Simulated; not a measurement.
# H4Be2, a composed functional: a self-consistent calculation at fixed positions

Program: an electronic-structure code (development build), plane waves with its own PAW datasets. The cell is a crystal's, with a point defect. It was generated, and needn't be a real material.

## Input

Lengths are in Å, energies in eV and positions fractional. Keys for the starting density, mixing and convergence are left out.

```yaml
crystal:
  lattice:
    - [-0.020785, 0.006016, 3.687661]
    - [3.695937, 0.030352, -0.02075]
    - [1.886864, 3.45869, -1.848566]
  atoms:
    - { symbol: H, position: [0.12262, 0.09319, 0.222316] }
    - { symbol: H, position: [0.904145, 0.889746, 0.778453] }
    - { symbol: H, position: [0.382298, 0.337283, 0.768843] }
    - { symbol: Be, position: [0.612979, 0.67731, 0.227193] }
    - { symbol: Be, position: [0.271365, 0.984912, 0.026156] }
    - { symbol: H, position: [0.762006, 0.991422, 0.012176] }
kpoints:
  mp_grid: { grid: [6, 6, 5], shift: [0.0, 0.0, 0.5] }
magnetization:
  spin_polarized: false
scf:
  occupations: { method: fermi_dirac }
  lower_state_search: "off"
hamiltonian:
  pseudopotentials: { kind: paw }
  xc: { exchange: r2scan, correlation: pbe }
total_charge: 1
basis:
  ecutwfc: 500
```

## Result

- Free energy: -241.8059 eV per cell, -40.3010 eV per atom (its zero depends on the PAW datasets)
- Energy extrapolated to zero smearing: -241.7855 eV per cell
- Valence electrons: 7
- k-points at the start of the run: 92
- Spin: not polarised

Electrons near each atom are the smooth valence density's integral over a sphere (radii in Å: H 0.66, Be 1.31). The spheres may overlap, only waves up to 11 Å⁻¹ are summed, and the values aren't ionic charges.

| Atom | Electrons |
|---|---|
| H 1 | 0.60 |
| H 2 | 0.57 |
| H 3 | 0.53 |
| Be 4 | 1.61 |
| Be 5 | 2.64 |
| H 6 | 0.59 |

Long-wave Fourier components of the smooth valence density, as its integral over the cell times exp(-iG·r), in electrons:

| h k l | d, Å | Re | Im |
|---|---|---|---|
| 0 0 1 | 3.446 | 1.98 | -0.04 |
| 0 1 1 | 3.279 | 1.69 | -0.29 |
| 1 0 0 | 3.256 | 0.06 | -0.52 |
| 1 0 -1 | 3.247 | 0.24 | -0.03 |
| 0 1 0 | 3.235 | 2.16 | 0.17 |
| 1 -1 -1 | 2.625 | -0.09 | -0.28 |
| 1 1 0 | 2.596 | 0.03 | 0.51 |
| 1 -1 -2 | 2.098 | -1.31 | 0.42 |
| 1 1 1 | 2.087 | -1.28 | 0.35 |
| 1 -1 0 | 2.079 | 1.08 | 0.18 |
| 1 1 -1 | 2.059 | 1.11 | 0.36 |
| 0 1 2 | 1.966 | -0.06 | 0.11 |
| 1 0 1 | 1.953 | -0.25 | 0.17 |
| 1 0 -2 | 1.947 | -0.29 | 0.67 |

This state isn't known to be the ground state.
